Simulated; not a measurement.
# O2SbLi, a composed functional: a self-consistent calculation at fixed positions

Program: an electronic-structure code (development build), plane waves with its own PAW datasets. The cell is a known structure type with other elements put in, at an estimated volume, with no exact symmetry. It was generated, and needn't be a real material.

## Input

Lengths are in Å, energies in eV and positions fractional. Keys for the starting density, mixing and convergence are left out.

```yaml
crystal:
  lattice:
    - [3.17611352, -0.00504528, 0.08918135]
    - [-1.59242608, 2.73514255, -0.0395011]
    - [-1.44180246, 0.92313044, 5.24808086]
  atoms:
    - { symbol: O, position: [0.284947, 0.848403, 0.663119] }
    - { symbol: O, position: [0.796624, 0.308728, 0.239994] }
    - { symbol: Sb, position: [0.507184, 0.478566, 0.532512] }
    - { symbol: Li, position: [0.0543, 0.026854, 0.012731] }
kpoints:
  mp_grid: { grid: [7, 7, 4], shift: [0.0, 0.0, 0.0] }
magnetization:
  spin_polarized: false
scf:
  occupations: { method: fermi_dirac }
  lower_state_search: "off"
hamiltonian:
  pseudopotentials: { kind: paw }
  xc: { exchange: rpbe, correlation: lyp }
basis:
  ecutwfc: 420
```

## Result

- Free energy: -7830.8030 eV per cell, -1957.7008 eV per atom (its zero depends on the PAW datasets)
- Energy extrapolated to zero smearing: -7830.8013 eV per cell
- Valence electrons: 30
- k-points at the start of the run: 99
- Spin: not polarised

Electrons near each atom are the smooth valence density's integral over a sphere (radii in Å: O 0.95, Sb 1.40, Li 1.40). The spheres may overlap, only waves up to 11 Å⁻¹ are summed, and the values aren't ionic charges.

| Atom | Electrons |
|---|---|
| O 1 | 6.04 |
| O 2 | 5.65 |
| Sb 3 | 14.02 |
| Li 4 | 2.80 |

Long-wave Fourier components of the smooth valence density, as the integral over the cell of the density times exp(-iG·r), in electrons:

| h k l | d, Å | Re | Im |
|---|---|---|---|
| 0 0 1 | 5.285 | -12.0 | 1.33 |
| 1 0 0 | 2.723 | -6.22 | -0.22 |
| 0 1 0 | 2.691 | -5.36 | -1.74 |
| 1 -1 -1 | 2.686 | -5.72 | -0.43 |
| 0 0 2 | 2.642 | 2.96 | -7.71 |
| 1 -1 0 | 2.634 | 1.56 | -3.65 |
| 0 1 1 | 2.587 | 1.48 | 0.49 |
| 1 0 -1 | 2.550 | 2.58 | 4.94 |
| 1 0 1 | 2.309 | 15.3 | -2.12 |
| 0 1 -1 | 2.246 | 12.6 | -2.70 |
| 1 -1 -2 | 2.211 | 14.3 | -0.88 |
| 1 -1 1 | 2.126 | -2.15 | 3.25 |
| 0 1 2 | 2.074 | -2.28 | 1.38 |
| 1 0 -2 | 2.023 | -2.34 | -4.36 |

This state isn't known to be the ground state.
